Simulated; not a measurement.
# Pb2V6, PBE: a self-consistent calculation at fixed positions

Program: an electronic-structure code (development build), plane waves with its own PAW datasets. The cell is a known structure type with other elements put in, at an estimated volume. It was generated, and needn't be a real material.

## Input

Lengths are in Å, energies in eV and positions fractional. Keys for the starting density, mixing and convergence are left out.

```yaml
crystal:
  lattice:
    - [8.03967111, 0.0, 0.0]
    - [0.0, 4.01983556, 0.0]
    - [0.0, 0.0, 4.01983556]
  atoms:
    - { symbol: Pb, position: [0.0, 0.0, 0.0] }
    - { symbol: Pb, position: [0.5, 0.0, 0.0] }
    - { symbol: V, position: [0.0, 0.5, 0.5], spin: 2, spin_axis: [-0.25475, -0.45967, -0.85077] }
    - { symbol: V, position: [0.5, 0.5, 0.5], spin: 2, spin_axis: [0.11944, -0.94549, 0.30296] }
    - { symbol: V, position: [0.25, 0.0, 0.5], spin: 2, spin_axis: [-0.29776, 0.42625, 0.8542] }
    - { symbol: V, position: [0.75, 0.0, 0.5], spin: 2, spin_axis: [0.57981, -0.74295, 0.33443] }
    - { symbol: V, position: [0.25, 0.5, 0.0], spin: 2, spin_axis: [0.97313, -0.17754, -0.14663] }
    - { symbol: V, position: [0.75, 0.5, 0.0], spin: 2, spin_axis: [0.46492, -0.60457, 0.6468] }
kpoints:
  mp_grid: { grid: [3, 5, 5], shift: [0.5, 0.0, 0.0] }
magnetization:
  noncollinear: true
  spin_orbit: false
scf:
  occupations: { method: fermi_dirac }
hamiltonian:
  pseudopotentials: { kind: paw }
  xc: pbe
basis:
  ecutwfc: 420
```

## Result

- Free energy: -41284.7168 eV per cell, -5160.5896 eV per atom (its zero depends on the PAW datasets)
- Energy extrapolated to zero smearing: -41284.5566 eV per cell
- Valence electrons: 106
- k-points at the start of the run: 27
- Spin: spinor wavefunctions, with every site's spin moment under 0.01 μB

Electrons near each atom are the smooth valence density's integral over a sphere (radii in Å: Pb 1.40, V 1.40). The spheres may overlap, only waves up to 11 Å⁻¹ are summed, and the values aren't ionic charges.

| Atom | Electrons |
|---|---|
| Pb 1 | 12.46 |
| Pb 2 | 12.46 |
| V 3 | 12.18 |
| V 4 | 12.18 |
| V 5 | 12.18 |
| V 6 | 12.18 |
| V 7 | 12.18 |
| V 8 | 12.18 |

Long-wave Fourier components of the smooth valence density, as the integral over the cell of the density times exp(-iG·r), in electrons:

| h k l | d, Å | Re | Im |
|---|---|---|---|
| 0 0 1 | 4.020 | -0.81 | 0.00 |
| 0 1 0 | 4.020 | -0.81 | 0.00 |
| 2 0 0 | 4.020 | -0.81 | 0.00 |
| 0 1 1 | 2.842 | -1.72 | 0.00 |
| 0 1 -1 | 2.842 | -1.72 | 0.00 |
| 2 0 1 | 2.842 | -1.72 | 0.00 |
| 2 0 -1 | 2.842 | -1.72 | 0.00 |
| 2 1 0 | 2.842 | -1.72 | 0.00 |
| 2 -1 0 | 2.842 | -1.72 | 0.00 |
| 2 1 1 | 2.321 | 50.7 | 0.00 |
| 2 1 -1 | 2.321 | 50.7 | 0.00 |
| 2 -1 1 | 2.321 | 50.7 | 0.00 |
| 2 -1 -1 | 2.321 | 50.7 | 0.00 |
| 0 0 2 | 2.010 | 42.7 | 0.00 |

This state isn't known to be the ground state.
